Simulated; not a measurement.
# N3B2Li6, r2SCAN: a self-consistent calculation at fixed positions

Program: an electronic-structure code (development build), plane waves with its own PAW datasets. The cell is a crystal's, with a point defect. It was generated, and needn't be a real material.

## Input

Lengths are in Å, energies in eV and positions fractional. Keys for the starting density, mixing and convergence are left out.

```yaml
crystal:
  lattice:
    - [4.696399, -0.009202, 0.002066]
    - [-0.009202, 4.691392, 0.007474]
    - [0.00234, 0.008465, 5.338833]
  atoms:
    - { symbol: "N", position: [0.187942, 0.198716, 0.994877] }
    - { symbol: "N", position: [0.766892, 0.802497, 0.00607] }
    - { symbol: "N", position: [0.690351, 0.301322, 0.466267] }
    - { symbol: B, position: [0.026187, 0.99068, 0.003953] }
    - { symbol: B, position: [0.493782, 0.506082, 0.494866] }
    - { symbol: Li, position: [0.023226, 0.960851, 0.500075] }
    - { symbol: Li, position: [0.506845, 0.467898, 0.979535] }
    - { symbol: Li, position: [0.005022, 0.522831, 0.237674] }
    - { symbol: Li, position: [0.007445, 0.483126, 0.738831] }
    - { symbol: Li, position: [0.511554, 0.045049, 0.247979] }
    - { symbol: Li, position: [0.517659, 0.013928, 0.725422] }
kpoints:
  mp_grid: { grid: [4, 4, 4], shift: [0.0, 0.5, 0.0] }
magnetization:
  spin_polarized: false
scf:
  occupations: { method: fermi_dirac }
  lower_state_search: "off"
hamiltonian:
  pseudopotentials: { kind: paw }
  xc: r2scan
basis:
  ecutwfc: 500
```

## Result

- Free energy: -2703.6180 eV per cell, -245.7835 eV per atom (its zero depends on the PAW datasets)
- Energy extrapolated to zero smearing: -2703.5754 eV per cell
- Valence electrons: 39
- k-points at the start of the run: 32
- Spin: not polarised

Electrons near each atom are the smooth valence density's integral over a sphere (radii in Å: N 1.02, B 1.15, Li 1.40). The spheres may overlap, only waves up to 11 Å⁻¹ are summed, and the values aren't ionic charges.

| Atom | Electrons |
|---|---|
| N 1 | 5.27 |
| N 2 | 4.93 |
| N 3 | 5.10 |
| B 4 | 4.37 |
| B 5 | 3.35 |
| Li 6 | 2.58 |
| Li 7 | 3.19 |
| Li 8 | 3.04 |
| Li 9 | 2.93 |
| Li 10 | 3.40 |
| Li 11 | 3.02 |

Long-wave Fourier components of the smooth valence density, as its integral over the cell times exp(-iG·r), in electrons:

| h k l | d, Å | Re | Im |
|---|---|---|---|
| 0 0 1 | 5.339 | 4.39 | -0.86 |
| 1 0 0 | 4.696 | 0.33 | 3.96 |
| 0 1 0 | 4.691 | 1.21 | -4.57 |
| 0 1 1 | 3.530 | 2.47 | 2.84 |
| 1 0 1 | 3.528 | 3.92 | -3.03 |
| 1 0 -1 | 3.525 | 1.93 | -3.23 |
| 0 1 -1 | 3.518 | 3.20 | 2.80 |
| 1 -1 0 | 3.326 | 3.42 | -2.76 |
| 1 1 0 | 3.313 | -3.51 | 0.94 |
| 1 -1 -1 | 2.825 | 10.8 | 1.98 |
| 1 -1 1 | 2.821 | 8.18 | 3.44 |
| 1 1 1 | 2.818 | -7.98 | -1.66 |
| 1 1 -1 | 2.811 | -9.60 | -0.50 |
| 0 0 2 | 2.669 | 7.78 | 0.61 |

This state isn't known to be the ground state.
